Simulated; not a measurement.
# PbRhCl6, r2SCAN: a self-consistent calculation at fixed positions

Program: an electronic-structure code (development build), plane waves with its own PAW datasets. The cell is a known structure type with other elements put in, at an estimated volume. It was generated, and needn't be a real material.

## Input

Lengths are in Å, energies in eV and positions fractional. Keys for the starting density, mixing and convergence are left out.

```yaml
crystal:
  lattice:
    - [3.199841, 5.542284, 0.0]
    - [-3.199841, 5.542284, 0.0]
    - [0.0, -3.694852, 5.732284]
  atoms:
    - { symbol: Pb, position: [0.5, 0.5, 0.5] }
    - { symbol: Rh, position: [0.0, 0.0, 0.0] }
    - { symbol: Cl, position: [0.239, 0.619, 0.76] }
    - { symbol: Cl, position: [0.902, 0.239, 0.76] }
    - { symbol: Cl, position: [0.619, 0.902, 0.76] }
    - { symbol: Cl, position: [0.761, 0.381, 0.24] }
    - { symbol: Cl, position: [0.098, 0.761, 0.24] }
    - { symbol: Cl, position: [0.381, 0.098, 0.24] }
kpoints:
  mp_grid: { grid: [4, 4, 3], shift: [0.5, 0.5, 0.5] }
magnetization:
  spin_polarized: false
scf:
  occupations: { method: fermi_dirac }
  lower_state_search: "off"
hamiltonian:
  pseudopotentials: { kind: paw }
  xc: r2scan
basis:
  ecutwfc: 500
```

## Result

- Free energy: -24843.6693 eV per cell, -3105.4587 eV per atom (its zero depends on the PAW datasets)
- Energy extrapolated to zero smearing: -24843.6032 eV per cell
- Valence electrons: 73
- k-points at the start of the run: 24
- Spin: not polarised

Electrons near each atom are the smooth valence density's integral over a sphere (radii in Å: Pb 1.40, Rh 1.40, Cl 1.28). The spheres may overlap, only waves up to 11 Å⁻¹ are summed, and the values aren't ionic charges.

| Atom | Electrons |
|---|---|
| Pb 1 | 11.93 |
| Rh 2 | 16.06 |
| Cl 3 | 6.21 |
| Cl 4 | 6.21 |
| Cl 5 | 6.21 |
| Cl 6 | 6.21 |
| Cl 7 | 6.21 |
| Cl 8 | 6.21 |

Long-wave Fourier components of the smooth valence density, as its integral over the cell times exp(-iG·r), in electrons:

| h k l | d, Å | Re | Im |
|---|---|---|---|
| 0 0 1 | 5.732 | 5.56 | 0.00 |
| 0 1 0 | 5.275 | 5.09 | 0.00 |
| 1 0 0 | 5.275 | 5.09 | 0.00 |
| 1 1 -1 | 5.275 | 5.09 | 0.00 |
| 0 1 -1 | 4.658 | 26.5 | 0.00 |
| 1 0 -1 | 4.658 | 26.5 | 0.00 |
| 1 1 0 | 4.658 | 26.5 | 0.00 |
| 1 0 1 | 3.397 | 17.7 | 0.00 |
| 1 1 -2 | 3.397 | 17.7 | 0.00 |
| 0 1 1 | 3.397 | 17.7 | 0.00 |
| 1 -1 0 | 3.200 | 8.03 | 0.00 |
| 2 1 -1 | 3.200 | 8.03 | 0.00 |
| 1 2 -1 | 3.200 | 8.03 | 0.00 |
| 0 1 -2 | 2.922 | 2.30 | 0.00 |

This state isn't known to be the ground state.
